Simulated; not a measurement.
# P2Cu3K3, PBE: a self-consistent calculation at fixed positions

Program: an electronic-structure code (development build), plane waves with its own PAW datasets. The cell matches entry 7221376 of the Crystallography Open Database, at 1.046 times its volume per atom.

## Input

Lengths are in Å, energies in eV and positions fractional. Keys for the starting density, mixing and convergence are left out.

```yaml
crystal:
  lattice:
    - [2.90318427, 1.67615242, 6.74364027]
    - [-2.90318427, 1.67615242, 6.74364027]
    - [0.0, -3.35230485, 6.74364027]
  atoms:
    - { symbol: P, position: [0.7434, 0.7434, 0.7434] }
    - { symbol: P, position: [0.2566, 0.2566, 0.2566] }
    - { symbol: Cu, position: [0.5, 0.5, 0.0], spin: 1, spin_axis: [0.0, -0.44514, 0.89546] }
    - { symbol: Cu, position: [0.0, 0.5, 0.5], spin: 1, spin_axis: [0.0, -0.44514, 0.89546] }
    - { symbol: Cu, position: [0.5, 0.0, 0.5], spin: 1, spin_axis: [0.0, -0.44514, 0.89546] }
    - { symbol: K, position: [0.5, 0.5, 0.5] }
    - { symbol: K, position: [0.0925, 0.0925, 0.0925] }
    - { symbol: K, position: [0.9075, 0.9075, 0.9075] }
kpoints:
  mp_grid: { grid: [4, 4, 4], shift: [0.0, 0.0, 0.0] }
magnetization:
  noncollinear: true
  spin_orbit: false
scf:
  occupations: { method: fermi_dirac }
hamiltonian:
  pseudopotentials: { kind: paw }
  xc: pbe
basis:
  ecutwfc: 420
```

## Result

- Free energy: -26002.9775 eV per cell, -3250.3722 eV per atom (its zero depends on the PAW datasets)
- Energy extrapolated to zero smearing: -26002.9772 eV per cell
- Valence electrons: 94
- k-points at the start of the run: 13
- Spin: spinor wavefunctions, with every site's spin moment under 0.01 μB

Electrons near each atom are the smooth valence density's integral over a sphere (radii in Å: P 1.39, Cu 1.40, K 1.40). The spheres may overlap, only waves up to 11 Å⁻¹ are summed, and the values aren't ionic charges.

| Atom | Electrons |
|---|---|
| P 1 | 4.60 |
| P 2 | 4.60 |
| Cu 3 | 18.54 |
| Cu 4 | 18.54 |
| Cu 5 | 18.54 |
| K 6 | 7.85 |
| K 7 | 7.86 |
| K 8 | 7.86 |

Long-wave Fourier components of the smooth valence density, as its integral over the cell times exp(-iG·r), in electrons:

| h k l | d, Å | Re | Im |
|---|---|---|---|
| 1 1 1 | 6.744 | 44.5 | 0.00 |
| 0 0 1 | 4.880 | -12.6 | 0.00 |
| 0 1 0 | 4.880 | -12.6 | 0.00 |
| 1 0 0 | 4.880 | -12.6 | 0.00 |
| 0 1 1 | 4.503 | -11.5 | 0.00 |
| 1 0 1 | 4.503 | -11.5 | 0.00 |
| 1 1 0 | 4.503 | -11.5 | 0.00 |
| 1 1 2 | 3.566 | -12.8 | 0.00 |
| 1 2 1 | 3.566 | -12.8 | 0.00 |
| 2 1 1 | 3.566 | -12.8 | 0.00 |
| 2 2 2 | 3.372 | 36.3 | 0.00 |
| 1 2 2 | 3.152 | -31.1 | 0.00 |
| 2 1 2 | 3.152 | -31.1 | 0.00 |
| 2 2 1 | 3.152 | -31.1 | 0.00 |

This state isn't known to be the ground state.
